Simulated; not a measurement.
# P2K6, PBE: a self-consistent calculation at fixed positions

Program: an electronic-structure code (development build), plane waves with its own PAW datasets. The cell is strained, with displaced atoms. It was generated, and needn't be a real material.

## Input

Lengths are in Å, energies in eV and positions fractional. Keys for the starting density, mixing and convergence are left out.

```yaml
crystal:
  lattice:
    - [2.904832, 5.036923, 0.004232]
    - [-2.915118, 5.042861, -0.001036]
    - [0.009302, 0.003258, 10.279422]
  atoms:
    - { symbol: P, position: [0.366041, 0.316746, 0.280834] }
    - { symbol: P, position: [0.661889, 0.703334, 0.784967] }
    - { symbol: K, position: [0.290926, 0.43664, 0.582061] }
    - { symbol: K, position: [0.689241, 0.621088, 0.053873] }
    - { symbol: K, position: [0.294359, 0.358595, 0.889879] }
    - { symbol: K, position: [0.66753, 0.684909, 0.415989] }
    - { symbol: K, position: [0.97379, 0.085618, 0.304888] }
    - { symbol: K, position: [0.938656, 0.021609, 0.734826] }
kpoints:
  mp_grid: { grid: [4, 4, 2], shift: [0.5, 0.5, 0.0] }
magnetization:
  spin_polarized: false
scf:
  occupations: { method: fermi_dirac }
  lower_state_search: "off"
hamiltonian:
  pseudopotentials: { kind: paw }
  xc: pbe
basis:
  ecutwfc: 420
```

## Result

- Free energy: -10738.9191 eV per cell, -1342.3649 eV per atom (its zero depends on the PAW datasets)
- Energy extrapolated to zero smearing: -10738.9063 eV per cell
- Valence electrons: 64
- k-points at the start of the run: 16
- Spin: not polarised

Electrons near each atom are the smooth valence density's integral over a sphere (radii in Å: P 1.39, K 1.40). The spheres may overlap, only waves up to 11 Å⁻¹ are summed, and the values aren't ionic charges.

| Atom | Electrons |
|---|---|
| P 1 | 4.16 |
| P 2 | 4.24 |
| K 3 | 7.85 |
| K 4 | 7.87 |
| K 5 | 7.84 |
| K 6 | 7.84 |
| K 7 | 7.87 |
| K 8 | 7.86 |

Long-wave Fourier components of the smooth valence density, as its integral over the cell times exp(-iG·r), in electrons:

| h k l | d, Å | Re | Im |
|---|---|---|---|
| 0 0 1 | 10.279 | -3.68 | 2.86 |
| 0 0 2 | 5.140 | -5.85 | 8.92 |
| 0 1 0 | 5.045 | -8.50 | -1.20 |
| 1 1 0 | 5.040 | -2.75 | 0.35 |
| 1 0 0 | 5.036 | -1.13 | 3.27 |
| 0 1 -1 | 4.531 | -3.01 | 1.12 |
| 0 1 1 | 4.526 | -2.27 | -1.24 |
| 1 1 1 | 4.526 | -13.4 | -3.63 |
| 1 0 1 | 4.526 | 3.02 | 2.97 |
| 1 1 -1 | 4.524 | 5.66 | -2.89 |
| 1 0 -1 | 4.519 | -7.36 | 1.12 |
| 0 1 -2 | 3.603 | -17.7 | 3.73 |
| 1 0 2 | 3.600 | -11.9 | -0.34 |
| 1 1 2 | 3.600 | -9.29 | -5.77 |

This state isn't known to be the ground state.
